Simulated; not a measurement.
# Ni2O2, PBE: a self-consistent calculation at fixed positions

Program: an electronic-structure code (development build), plane waves with its own PAW datasets. The cell is a known structure type with other elements put in, at an estimated volume. It was generated, and needn't be a real material.

## Input

Lengths are in Å, energies in eV and positions fractional. Keys for the starting density, mixing and convergence are left out.

```yaml
crystal:
  lattice:
    - [4.10289796, 2.05144898, 2.05144898]
    - [2.05144898, 4.10289796, 2.05144898]
    - [2.05144898, 2.05144898, 4.10289796]
  atoms:
    - { symbol: Ni, position: [0.0, 0.0, 0.0], spin: 2.0 }
    - { symbol: Ni, position: [0.5, 0.5, 0.5], spin: -2.0 }
    - { symbol: O, position: [0.25, 0.25, 0.25] }
    - { symbol: O, position: [0.75, 0.75, 0.75] }
kpoints:
  mp_grid: { grid: [7, 7, 7], shift: [0.5, 0.5, 0.5] }
magnetization:
  spin_polarized: true
scf:
  occupations: { method: gaussian, width: 0.0133 }
hamiltonian:
  pseudopotentials: { kind: paw }
  xc: pbe
basis:
  ecutwfc: 420
```

## Result

- Free energy: -12811.7829 eV per cell, -3202.9457 eV per atom (its zero depends on the PAW datasets)
- Energy extrapolated to zero smearing: -12811.7829 eV per cell
- Valence electrons: 48
- k-points at the start of the run: 44
- Spin: collinear
- Total spin moment of the cell: about 0.0 μB

Electrons near each atom are the smooth valence density's integral over a sphere (radii in Å: Ni 1.38, O 0.95). The spheres may overlap, only waves up to 11 Å⁻¹ are summed, and the values aren't ionic charges. The spin moments are the program's own, from other spheres that don't overlap.

| Atom | Electrons | Spin moment, μB |
|---|---|---|
| Ni 1 | 17.92 | 1.33 |
| Ni 2 | 17.92 | -1.33 |
| O 3 | 5.69 | 0.00 |
| O 4 | 5.69 | 0.00 |

Long-wave Fourier components of the smooth valence density, as its integral over the cell times exp(-iG·r), in electrons:

| h k l | d, Å | Re | Im |
|---|---|---|---|
| 0 1 1 | 2.369 | 16.4 | 0.00 |
| 1 1 0 | 2.369 | 16.4 | 0.00 |
| 1 0 1 | 2.369 | 16.4 | 0.00 |
| 2 2 2 | 2.369 | 16.4 | 0.00 |
| 1 2 1 | 2.051 | 27.6 | 0.00 |
| 1 1 2 | 2.051 | 27.6 | 0.00 |
| 2 1 1 | 2.051 | 27.6 | 0.00 |
| 1 0 -1 | 1.451 | 18.4 | 0.00 |
| 0 1 -1 | 1.451 | 18.4 | 0.00 |
| 1 -1 0 | 1.451 | 18.4 | 0.00 |
| 2 3 3 | 1.451 | 18.4 | 0.00 |
| 3 2 3 | 1.451 | 18.4 | 0.00 |
| 3 3 2 | 1.451 | 18.4 | 0.00 |
| 0 0 2 | 1.237 | 9.75 | 0.00 |

This state isn't known to be the ground state.
